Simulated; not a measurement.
# Ni2Sn2, HSE06: a self-consistent calculation at fixed positions

Program: an electronic-structure code (development build), plane waves with its own PAW datasets. The cell is a known structure type with other elements put in, then strained and with its atoms displaced. It was generated, and needn't be a real material.

## Input

Lengths are in Å, energies in eV and positions fractional. Keys for the starting density, mixing and convergence are left out.

```yaml
crystal:
  lattice:
    - [1.913226, 3.276097, 0.026757]
    - [-1.878845, 3.256248, 0.020892]
    - [0.008584, 0.040265, 5.54072]
  atoms:
    - { symbol: Ni, position: [0.030331, 0.031074, 0.976097], spin: 2.0 }
    - { symbol: Ni, position: [0.974132, 0.944136, 0.572737], spin: 2.0 }
    - { symbol: Sn, position: [0.395759, 0.279505, 0.356734] }
    - { symbol: Sn, position: [0.713819, 0.613988, 0.782991] }
kpoints:
  mp_grid: { grid: [3, 3, 2], shift: [0, 0, 0] }
magnetization:
  spin_polarized: true
scf:
  occupations: { method: fermi_dirac }
hamiltonian:
  pseudopotentials: { kind: paw }
  xc: hse06
basis:
  ecutwfc: 420
```

## Result

The hybrid ran on the mesh above. Its free energy and density were then corrected to a 6×6×3 mesh, by adding the change that a PBE run showed between the two meshes.

- Free energy: -23731.0719 eV per cell, -5932.7680 eV per atom (its zero depends on the PAW datasets)
- Valence electrons: 64
- k-points at the start of the run: 10
- Spin: collinear, with every site's spin moment under 0.01 μB

Electrons near each atom are the smooth valence density's integral over a sphere (radii in Å: Ni 1.38, Sn 1.40). The spheres may overlap, only waves up to 11 Å⁻¹ are summed, and the values aren't ionic charges.

| Atom | Electrons |
|---|---|
| Ni 1 | 17.99 |
| Ni 2 | 18.44 |
| Sn 3 | 12.33 |
| Sn 4 | 12.75 |

Long-wave Fourier components of the smooth valence density, as its integral over the cell times exp(-iG·r), in electrons:

| h k l | d, Å | Re | Im |
|---|---|---|---|
| 0 0 1 | 5.540 | -3.30 | 12.1 |
| 1 0 0 | 3.294 | 19.2 | 2.89 |
| 1 1 0 | 3.266 | 17.5 | 1.73 |
| 0 1 0 | 3.264 | 19.2 | -0.73 |
| 1 0 1 | 2.844 | -7.09 | 10.9 |
| 1 1 1 | 2.831 | 13.1 | -10.4 |
| 1 0 -1 | 2.819 | 16.1 | -10.9 |
| 0 1 1 | 2.818 | -11.1 | 1.96 |
| 0 1 -1 | 2.807 | 13.7 | -3.92 |
| 1 1 -1 | 2.796 | -6.60 | -22.6 |
| 0 0 2 | 2.770 | 11.9 | 4.00 |
| 1 0 2 | 2.131 | 22.4 | -15.4 |
| 1 1 2 | 2.128 | 21.4 | -5.23 |
| 0 1 2 | 2.117 | 28.3 | -9.55 |

This state isn't known to be the ground state.
